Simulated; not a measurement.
# Pd4As4Se4, PBE: a self-consistent calculation at fixed positions

Program: an electronic-structure code (development build), plane waves with its own PAW datasets. The cell is strained, with displaced atoms. It was generated, and needn't be a real material.

## Input

Lengths are in Å, energies in eV and positions fractional. Keys for the starting density, mixing and convergence are left out.

```yaml
crystal:
  lattice:
    - [6.180254, 0.154771, 0.03795]
    - [0.154771, 6.075077, -0.031872]
    - [0.03795, -0.031872, 6.060126]
  atoms:
    - { symbol: Pd, position: [0.961263, 0.994099, 0.020699] }
    - { symbol: Pd, position: [0.503776, 0.969562, 0.456956] }
    - { symbol: Pd, position: [0.511042, 0.488414, 0.001666] }
    - { symbol: Pd, position: [0.985853, 0.545224, 0.515264] }
    - { symbol: As, position: [0.601382, 0.619942, 0.613981] }
    - { symbol: As, position: [0.893013, 0.376378, 0.085845] }
    - { symbol: As, position: [0.091546, 0.86171, 0.373687] }
    - { symbol: As, position: [0.379483, 0.11587, 0.894352] }
    - { symbol: Se, position: [0.384664, 0.38954, 0.372278] }
    - { symbol: Se, position: [0.10531, 0.602973, 0.903019] }
    - { symbol: Se, position: [0.894747, 0.121164, 0.629716] }
    - { symbol: Se, position: [0.616206, 0.843064, 0.066784] }
kpoints:
  mp_grid: { grid: [3, 3, 3], shift: [0.0, 0.0, 0.0] }
magnetization:
  spin_polarized: false
scf:
  occupations: { method: fermi_dirac, width: 0.1485 }
  lower_state_search: "off"
hamiltonian:
  pseudopotentials: { kind: paw }
  xc: pbe
basis:
  ecutwfc: 420
```

## Result

- Free energy: -69194.1188 eV per cell, -5766.1766 eV per atom (its zero depends on the PAW datasets)
- Energy extrapolated to zero smearing: -69193.9015 eV per cell
- Valence electrons: 196
- k-points at the start of the run: 14
- Spin: not polarised

Electrons near each atom are the smooth valence density's integral over a sphere (radii in Å: Pd 1.40, As 1.40, Se 1.40). The spheres may overlap, only waves up to 11 Å⁻¹ are summed, and the values aren't ionic charges.

| Atom | Electrons |
|---|---|
| Pd 1 | 17.60 |
| Pd 2 | 17.29 |
| Pd 3 | 17.62 |
| Pd 4 | 17.51 |
| As 5 | 14.15 |
| As 6 | 14.26 |
| As 7 | 14.26 |
| As 8 | 13.92 |
| Se 9 | 15.06 |
| Se 10 | 15.24 |
| Se 11 | 15.02 |
| Se 12 | 15.36 |

Long-wave Fourier components of the smooth valence density, as its integral over the cell times exp(-iG·r), in electrons:

| h k l | d, Å | Re | Im |
|---|---|---|---|
| 1 0 0 | 6.174 | 1.92 | 6.67 |
| 0 1 0 | 6.069 | -4.39 | 9.55 |
| 0 0 1 | 6.059 | 7.97 | -1.90 |
| 1 1 0 | 4.442 | -0.96 | 4.57 |
| 1 0 1 | 4.353 | -4.10 | 7.85 |
| 0 1 -1 | 4.312 | -3.20 | -2.23 |
| 1 0 -1 | 4.297 | 3.71 | -0.20 |
| 0 1 1 | 4.265 | 2.08 | -8.10 |
| 1 -1 0 | 4.223 | 5.09 | 3.68 |
| 1 1 1 | 3.584 | 14.7 | -2.81 |
| 1 1 -1 | 3.580 | 4.41 | 0.43 |
| 1 -1 1 | 3.491 | 9.38 | 1.31 |
| 1 -1 -1 | 3.438 | 15.8 | 7.45 |
| 2 0 0 | 3.087 | 63.7 | 6.51 |

This state isn't known to be the ground state.
